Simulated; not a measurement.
# Ti4Ga2O4, B3LYP: a self-consistent calculation at fixed positions

Program: an electronic-structure code (development build), plane waves with its own PAW datasets. The cell is a known structure type with other elements put in, at an estimated volume. It was generated, and needn't be a real material.

## Input

Lengths are in Å, energies in eV and positions fractional. Keys for the starting density, mixing and convergence are left out.

```yaml
crystal:
  lattice:
    - [6.147268, 0.0, 0.0]
    - [0.0, 6.147268, 0.0]
    - [0.0, 0.0, 3.323777]
  atoms:
    - { symbol: Ti, position: [0.18, 0.68, 0.5] }
    - { symbol: Ti, position: [0.32, 0.18, 0.5] }
    - { symbol: Ti, position: [0.82, 0.32, 0.5] }
    - { symbol: Ti, position: [0.68, 0.82, 0.5] }
    - { symbol: Ga, position: [0.0, 0.0, 0.0] }
    - { symbol: Ga, position: [0.5, 0.5, 0.0] }
    - { symbol: O, position: [0.389, 0.889, 0.0] }
    - { symbol: O, position: [0.111, 0.389, 0.0] }
    - { symbol: O, position: [0.611, 0.111, 0.0] }
    - { symbol: O, position: [0.889, 0.611, 0.0] }
kpoints:
  mp_grid: { grid: [2, 2, 4], shift: [0, 0, 0] }
magnetization:
  spin_polarized: false
scf:
  occupations: { method: fermi_dirac, width: 0.0188 }
hamiltonian:
  pseudopotentials: { kind: paw }
  xc: b3lyp
basis:
  ecutwfc: 420
```

## Result

The hybrid ran on the mesh above. Its free energy and density were then corrected to a 3×3×5 mesh, by adding the change that a BLYP run showed between the two meshes.

- Free energy: -19875.7333 eV per cell, -1987.5733 eV per atom (its zero depends on the PAW datasets)
- Valence electrons: 98
- k-points at the start of the run: 9
- Spin: not polarised

Electrons near each atom are the smooth valence density's integral over a sphere (radii in Å: Ti 1.40, Ga 1.40, O 0.95). The spheres may overlap, only waves up to 11 Å⁻¹ are summed, and the values aren't ionic charges.

| Atom | Electrons |
|---|---|
| Ti 1 | 10.66 |
| Ti 2 | 10.66 |
| Ti 3 | 10.66 |
| Ti 4 | 10.66 |
| Ga 5 | 12.17 |
| Ga 6 | 12.17 |
| O 7 | 5.59 |
| O 8 | 5.59 |
| O 9 | 5.59 |
| O 10 | 5.59 |

Long-wave Fourier components of the smooth valence density, as its integral over the cell times exp(-iG·r), in electrons:

| h k l | d, Å | Re | Im |
|---|---|---|---|
| 1 1 0 | 4.347 | 2.75 | 0.00 |
| 1 -1 0 | 4.347 | 2.75 | 0.00 |
| 0 0 1 | 3.324 | 6.53 | 0.00 |
| 0 2 0 | 3.074 | 2.93 | 0.00 |
| 2 0 0 | 3.074 | 2.93 | 0.00 |
| 1 2 0 | 2.749 | -8.20 | 0.00 |
| 1 -2 0 | 2.749 | 8.20 | 0.00 |
| 2 1 0 | 2.749 | 8.20 | 0.00 |
| 2 -1 0 | 2.749 | -8.20 | 0.00 |
| 1 1 1 | 2.640 | 11.8 | 0.00 |
| 1 1 -1 | 2.640 | 11.8 | 0.00 |
| 1 -1 1 | 2.640 | 11.8 | 0.00 |
| 1 -1 -1 | 2.640 | 11.8 | 0.00 |
| 0 2 1 | 2.257 | 31.8 | 0.00 |

This state isn't known to be the ground state.
